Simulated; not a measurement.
# SBeO4, a composed functional: a self-consistent calculation at fixed positions

Program: an electronic-structure code (development build), plane waves with its own PAW datasets. The cell is strained, with displaced atoms. It was generated, and needn't be a real material.

## Input

Lengths are in Å, energies in eV and positions fractional. Keys for the starting density, mixing and convergence are left out.

```yaml
crystal:
  lattice:
    - [0.114472, 4.61882, -0.003066]
    - [4.494334, 0.114472, 0.040052]
    - [2.273628, 2.369002, -3.440252]
  atoms:
    - { symbol: S, position: [0.026234, 0.998008, 0.963587] }
    - { symbol: Be, position: [0.730009, 0.238804, 0.534555] }
    - { symbol: O, position: [0.399876, 0.989083, 0.778361] }
    - { symbol: O, position: [0.969564, 0.115721, 0.268788] }
    - { symbol: O, position: [0.875393, 0.261218, 0.734415] }
    - { symbol: O, position: [0.729082, 0.602023, 0.297478] }
kpoints:
  mp_grid: { grid: [5, 5, 5], shift: [0.0, 0.5, 0.0] }
magnetization:
  spin_polarized: false
scf:
  occupations: { method: fermi_dirac }
  lower_state_search: "off"
hamiltonian:
  pseudopotentials: { kind: paw }
  xc: { exchange: pbe, correlation: lda }
basis:
  ecutwfc: 420
```

## Result

- Free energy: -3313.4090 eV per cell, -552.2348 eV per atom (its zero depends on the PAW datasets)
- Energy extrapolated to zero smearing: -3313.4090 eV per cell
- Valence electrons: 32
- k-points at the start of the run: 63
- Spin: not polarised

Electrons near each atom are the smooth valence density's integral over a sphere (radii in Å: S 1.32, Be 1.31, O 0.95). The spheres may overlap, only waves up to 11 Å⁻¹ are summed, and the values aren't ionic charges.

| Atom | Electrons |
|---|---|
| S 1 | 7.90 |
| Be 2 | 7.13 |
| O 3 | 6.02 |
| O 4 | 5.84 |
| O 5 | 5.90 |
| O 6 | 5.82 |

Long-wave Fourier components of the smooth valence density, as the integral over the cell of the density times exp(-iG·r), in electrons:

| h k l | d, Å | Re | Im |
|---|---|---|---|
| 1 0 1 | 3.842 | 6.65 | -7.86 |
| 1 0 0 | 3.835 | 6.76 | 6.89 |
| 0 1 0 | 3.797 | 7.45 | -5.76 |
| 0 1 1 | 3.736 | 8.77 | 6.11 |
| 0 0 1 | 3.458 | 0.37 | 0.72 |
| 1 1 1 | 3.302 | 1.31 | -0.85 |
| 1 -1 0 | 3.140 | 0.42 | 0.55 |
| 1 1 0 | 2.402 | 2.57 | -10.7 |
| 1 1 2 | 2.374 | 2.70 | 8.23 |
| 1 -1 1 | 2.341 | 0.15 | -10.7 |
| 1 -1 -1 | 2.309 | 0.19 | 9.78 |
| 2 0 1 | 2.307 | -4.31 | 1.40 |
| 0 2 1 | 2.245 | -5.58 | 0.32 |
| 0 1 -1 | 2.066 | -0.85 | -3.12 |

This state isn't known to be the ground state.
